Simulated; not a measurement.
# AgCl2O2H4, r2SCAN with spin-orbit coupling: a self-consistent calculation at fixed positions

Program: an electronic-structure code (development build), plane waves with its own PAW datasets. The cell is a known structure type with other elements put in, then strained and with its atoms displaced. It was generated, and needn't be a real material.

## Input

Lengths are in Å, energies in eV and positions fractional. Keys for the starting density, mixing and convergence are left out.

```yaml
crystal:
  lattice:
    - [3.760979, 4.461655, -0.121684]
    - [3.867461, -4.553908, -0.073427]
    - [0.654164, 0.013553, -3.702763]
  atoms:
    - { symbol: Ag, position: [0.001407, 0.989274, 0.993547] }
    - { symbol: Cl, position: [0.23306, 0.22919, 0.433154] }
    - { symbol: Cl, position: [0.769428, 0.768981, 0.549911] }
    - { symbol: O, position: [0.237984, 0.770788, 0.002974] }
    - { symbol: O, position: [0.773449, 0.242421, 0.013729] }
    - { symbol: H, position: [0.411674, 0.79708, 0.961496] }
    - { symbol: H, position: [0.205025, 0.583836, 0.031515] }
    - { symbol: H, position: [0.590735, 0.200034, 0.024405] }
    - { symbol: H, position: [0.797233, 0.414657, 0.972707] }
kpoints:
  mp_grid: { grid: [3, 3, 5], shift: [0.5, 0.5, 0.5] }
magnetization:
  noncollinear: true
  spin_orbit: true
scf:
  occupations: { method: fermi_dirac }
hamiltonian:
  pseudopotentials: { kind: paw_fr }
  xc: r2scan
basis:
  ecutwfc: 500
```

## Result

- Free energy: -10964.4121 eV per cell, -1218.2680 eV per atom (its zero depends on the PAW datasets)
- Energy extrapolated to zero smearing: -10964.3440 eV per cell
- Valence electrons: 49
- k-points at the start of the run: 23
- Spin: spinor wavefunctions, with every site's spin moment under 0.01 μB

Electrons near each atom are the smooth valence density's integral over a sphere (radii in Å: Ag 1.40, Cl 1.28, O 0.95, H 0.66). The spheres may overlap, only waves up to 11 Å⁻¹ are summed, and the values aren't ionic charges.

| Atom | Electrons |
|---|---|
| Ag 1 | 18.09 |
| Cl 2 | 6.19 |
| Cl 3 | 6.21 |
| O 4 | 5.92 |
| O 5 | 5.91 |
| H 6 | 0.99 |
| H 7 | 0.77 |
| H 8 | 0.85 |
| H 9 | 0.94 |

Long-wave Fourier components of the smooth valence density, as its integral over the cell times exp(-iG·r), in electrons:

| h k l | d, Å | Re | Im |
|---|---|---|---|
| 0 1 0 | 5.828 | 18.3 | 1.06 |
| 1 0 0 | 5.683 | 18.3 | -0.18 |
| 1 -1 0 | 4.507 | 13.3 | -1.35 |
| 1 1 0 | 3.738 | 16.3 | 0.06 |
| 0 0 1 | 3.685 | 17.8 | -0.37 |
| 0 1 1 | 3.346 | 9.43 | 1.18 |
| 1 0 1 | 3.344 | 10.4 | 0.13 |
| 1 1 1 | 2.933 | 27.4 | 0.36 |
| 0 1 -1 | 2.925 | 14.7 | 0.24 |
| 0 2 0 | 2.914 | -3.44 | 2.31 |
| 1 0 -1 | 2.889 | 14.2 | -0.66 |
| 1 -1 1 | 2.869 | -3.71 | -0.29 |
| 2 0 0 | 2.842 | -3.16 | 0.52 |
| 1 -1 -1 | 2.836 | -3.72 | -1.48 |

A later search on this cell and these settings reached a state 5.7 meV per atom lower, so the state above isn't the ground state.
